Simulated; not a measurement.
# LuFe2O4, r2SCAN: a self-consistent calculation at fixed positions

Program: an electronic-structure code (development build), plane waves with its own PAW datasets. The cell matches entry 9007824 of the Crystallography Open Database, at 1.033 times its volume per atom.

## Input

Lengths are in Å, energies in eV and positions fractional. Keys for the starting density, mixing and convergence are left out.

```yaml
crystal:
  lattice:
    - [1.73885801, 1.00393452, 8.51757406]
    - [-1.73885801, 1.00393452, 8.51757406]
    - [0.0, -2.00785893, 8.51757406]
  atoms:
    - { symbol: Lu, position: [0.0, 0.0, 0.0] }
    - { symbol: Fe, position: [0.21518, 0.21518, 0.21518], spin: 4.0 }
    - { symbol: Fe, position: [0.78482, 0.78482, 0.78482], spin: 4.0 }
    - { symbol: O, position: [0.1281, 0.1281, 0.1281] }
    - { symbol: O, position: [0.8719, 0.8719, 0.8719] }
    - { symbol: O, position: [0.2926, 0.2926, 0.2926] }
    - { symbol: O, position: [0.7074, 0.7074, 0.7074] }
kpoints:
  mp_grid: { grid: [6, 6, 6], shift: [0.0, 0.0, 0.0] }
magnetization:
  spin_polarized: true
scf:
  occupations: { method: tetrahedron }
hamiltonian:
  pseudopotentials: { kind: paw }
  xc: r2scan
basis:
  ecutwfc: 500
```

## Result

- Free energy: -25995.6352 eV per cell, -3713.6622 eV per atom (its zero depends on the PAW datasets)
- Valence electrons: 81
- k-points at the start of the run: 112 (the crystal's symmetry wasn't imposed)
- Spin: collinear
- Total spin moment of the cell: about 9.0 μB

Electrons near each atom are the smooth valence density's integral over a sphere (radii in Å: Lu 1.40, Fe 1.40, O 0.95). The spheres may overlap, only waves up to 11 Å⁻¹ are summed, and the values aren't ionic charges. The spin moments are the program's own, from other spheres that don't overlap.

| Atom | Electrons | Spin moment, μB |
|---|---|---|
| Lu 1 | 23.01 | 0.01 |
| Fe 2 | 15.53 | 3.65 |
| Fe 3 | 15.53 | 3.65 |
| O 4 | 5.72 | 0.35 |
| O 5 | 5.72 | 0.35 |
| O 6 | 5.78 | 0.10 |
| O 7 | 5.78 | 0.10 |

Long-wave Fourier components of the smooth valence density, as its integral over the cell times exp(-iG·r), in electrons:

| h k l | d, Å | Re | Im |
|---|---|---|---|
| 1 1 1 | 8.518 | 4.74 | 0.00 |
| 2 2 2 | 4.259 | 15.1 | 0.00 |
| 0 0 1 | 2.991 | 25.9 | 0.00 |
| 0 1 0 | 2.991 | 25.9 | 0.00 |
| 1 0 0 | 2.991 | 25.9 | 0.00 |
| 1 1 0 | 2.931 | -11.2 | 0.00 |
| 0 1 1 | 2.931 | -11.2 | 0.00 |
| 1 0 1 | 2.931 | -11.2 | 0.00 |
| 3 3 3 | 2.839 | 36.0 | 0.00 |
| 1 1 2 | 2.724 | 25.5 | 0.00 |
| 1 2 1 | 2.724 | 25.5 | 0.00 |
| 2 1 1 | 2.724 | 25.5 | 0.00 |
| 2 2 1 | 2.595 | 20.9 | 0.00 |
| 1 2 2 | 2.595 | 20.8 | 0.00 |

This state isn't known to be the ground state.
